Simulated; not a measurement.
# Mg8Yb4, a composed functional: a self-consistent calculation at fixed positions

Program: an electronic-structure code (development build), plane waves with its own PAW datasets. The cell is a known structure type with other elements put in, at an estimated volume. It was generated, and needn't be a real material.

## Input

Lengths are in Å, energies in eV and positions fractional. Keys for the starting density, mixing and convergence are left out.

```yaml
crystal:
  lattice:
    - [2.981647, 5.164362, 0.0]
    - [-2.981647, 5.164362, 0.0]
    - [0.0, 0.0, 9.648254]
  atoms:
    - { symbol: Mg, position: [0.833, 0.833, 0.25] }
    - { symbol: Mg, position: [0.167, 0.666, 0.75] }
    - { symbol: Mg, position: [0.334, 0.833, 0.25] }
    - { symbol: Mg, position: [0.167, 0.167, 0.75] }
    - { symbol: Mg, position: [0.833, 0.334, 0.25] }
    - { symbol: Mg, position: [0.666, 0.167, 0.75] }
    - { symbol: Mg, position: [0.0, 0.0, 0.0] }
    - { symbol: Mg, position: [0.0, 0.0, 0.5] }
    - { symbol: Yb, position: [0.3333, 0.3334, 0.063] }
    - { symbol: Yb, position: [0.6666, 0.6667, 0.563] }
    - { symbol: Yb, position: [0.3333, 0.3334, 0.437] }
    - { symbol: Yb, position: [0.6667, 0.6667, 0.937] }
kpoints:
  mp_grid: { grid: [4, 4, 2], shift: [0.0, 0.0, 0.5] }
magnetization:
  spin_polarized: false
scf:
  occupations: { method: fermi_dirac, width: 0.0314 }
  lower_state_search: "off"
hamiltonian:
  pseudopotentials: { kind: paw }
  xc: { exchange: b88, correlation: pbe }
basis:
  ecutwfc: 420
```

## Result

- Free energy: -70724.7917 eV per cell, -5893.7326 eV per atom (its zero depends on the PAW datasets)
- Energy extrapolated to zero smearing: -70724.7702 eV per cell
- Valence electrons: 176
- k-points at the start of the run: 10
- Spin: not polarised

Electrons near each atom are the smooth valence density's integral over a sphere (radii in Å: Mg 1.40, Yb 1.40). The spheres may overlap, only waves up to 11 Å⁻¹ are summed, and the values aren't ionic charges.

| Atom | Electrons |
|---|---|
| Mg 1 | 8.98 |
| Mg 2 | 8.98 |
| Mg 3 | 8.98 |
| Mg 4 | 8.98 |
| Mg 5 | 8.98 |
| Mg 6 | 8.98 |
| Mg 7 | 8.98 |
| Mg 8 | 8.98 |
| Yb 9 | 22.00 |
| Yb 10 | 22.00 |
| Yb 11 | 22.00 |
| Yb 12 | 22.00 |

Long-wave Fourier components of the smooth valence density, as its integral over the cell times exp(-iG·r), in electrons:

| h k l | d, Å | Re | Im |
|---|---|---|---|
| 0 1 0 | 5.164 | -15.4 | 0.01 |
| 1 1 0 | 5.164 | -15.4 | 0.01 |
| 1 0 0 | 5.164 | -15.4 | -0.01 |
| 0 0 2 | 4.824 | 22.9 | 0.00 |
| 0 1 1 | 4.553 | -12.0 | 0.01 |
| 0 1 -1 | 4.553 | 12.0 | -0.01 |
| 1 0 1 | 4.553 | -12.0 | 0.00 |
| 1 0 -1 | 4.553 | 12.0 | 0.01 |
| 1 1 1 | 4.553 | 12.0 | 0.00 |
| 1 1 -1 | 4.553 | -12.0 | 0.01 |
| 0 1 2 | 3.525 | -17.4 | 0.01 |
| 0 1 -2 | 3.525 | -17.4 | 0.01 |
| 1 1 2 | 3.525 | -17.4 | 0.00 |
| 1 1 -2 | 3.525 | -17.4 | 0.01 |

This state isn't known to be the ground state.
